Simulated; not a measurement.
# RuSb, a composed functional: a self-consistent calculation at fixed positions

Program: an electronic-structure code (development build), plane waves with its own PAW datasets. The cell is a known structure type with other elements put in, then strained and with its atoms displaced. It was generated, and needn't be a real material.

## Input

Lengths are in Å, energies in eV and positions fractional. Keys for the starting density, mixing and convergence are left out.

```yaml
crystal:
  lattice:
    - [-0.008195, 2.826505, 2.865013]
    - [2.850168, -0.039604, 2.896422]
    - [2.783057, 2.790803, 0.027507]
  atoms:
    - { symbol: Ru, position: [0.978524, 0.967115, 0.041655] }
    - { symbol: Sb, position: [0.560171, 0.518594, 0.451757] }
kpoints:
  mp_grid: { grid: [3, 3, 3], shift: [0, 0, 0] }
magnetization:
  spin_polarized: false
scf:
  occupations: { method: fermi_dirac }
hamiltonian:
  pseudopotentials: { kind: paw }
  xc: { exchange: pbe, correlation: pbe, exx: { coeff: 0.105 } }
basis:
  ecutwfc: 420
```

## Result

The hybrid ran on the mesh above. Its free energy and density were then corrected to a 6×5×6 mesh, by adding the change that a PBE run showed between the two meshes.

- Free energy: -12363.8942 eV per cell, -6181.9471 eV per atom (its zero depends on the PAW datasets)
- Valence electrons: 31
- k-points at the start of the run: 14
- Spin: not polarised

Electrons near each atom are the smooth valence density's integral over a sphere (radii in Å: Ru 1.40, Sb 1.40). The spheres may overlap, only waves up to 11 Å⁻¹ are summed, and the values aren't ionic charges.

| Atom | Electrons |
|---|---|
| Ru 1 | 15.03 |
| Sb 2 | 13.13 |

Long-wave Fourier components of the smooth valence density, as its integral over the cell times exp(-iG·r), in electrons:

| h k l | d, Å | Re | Im |
|---|---|---|---|
| 0 1 0 | 3.331 | 0.83 | 3.35 |
| 1 0 0 | 3.283 | 1.54 | 4.99 |
| 1 1 1 | 3.269 | 1.11 | 2.68 |
| 0 0 1 | 3.227 | 1.01 | -5.56 |
| 1 1 0 | 2.866 | 16.1 | -0.86 |
| 1 0 1 | 2.828 | 17.4 | -1.78 |
| 0 1 1 | 2.820 | 17.3 | 1.03 |
| 1 2 1 | 2.031 | 11.4 | -0.11 |
| 1 -1 0 | 2.024 | 11.7 | -1.96 |
| 0 1 -1 | 2.014 | 10.6 | 0.26 |
| 2 1 1 | 2.012 | 10.7 | -1.92 |
| 1 0 -1 | 1.990 | 9.83 | -1.43 |
| 1 1 2 | 1.970 | 11.3 | -0.39 |
| 1 2 0 | 1.738 | -0.20 | 5.01 |

This state isn't known to be the ground state.
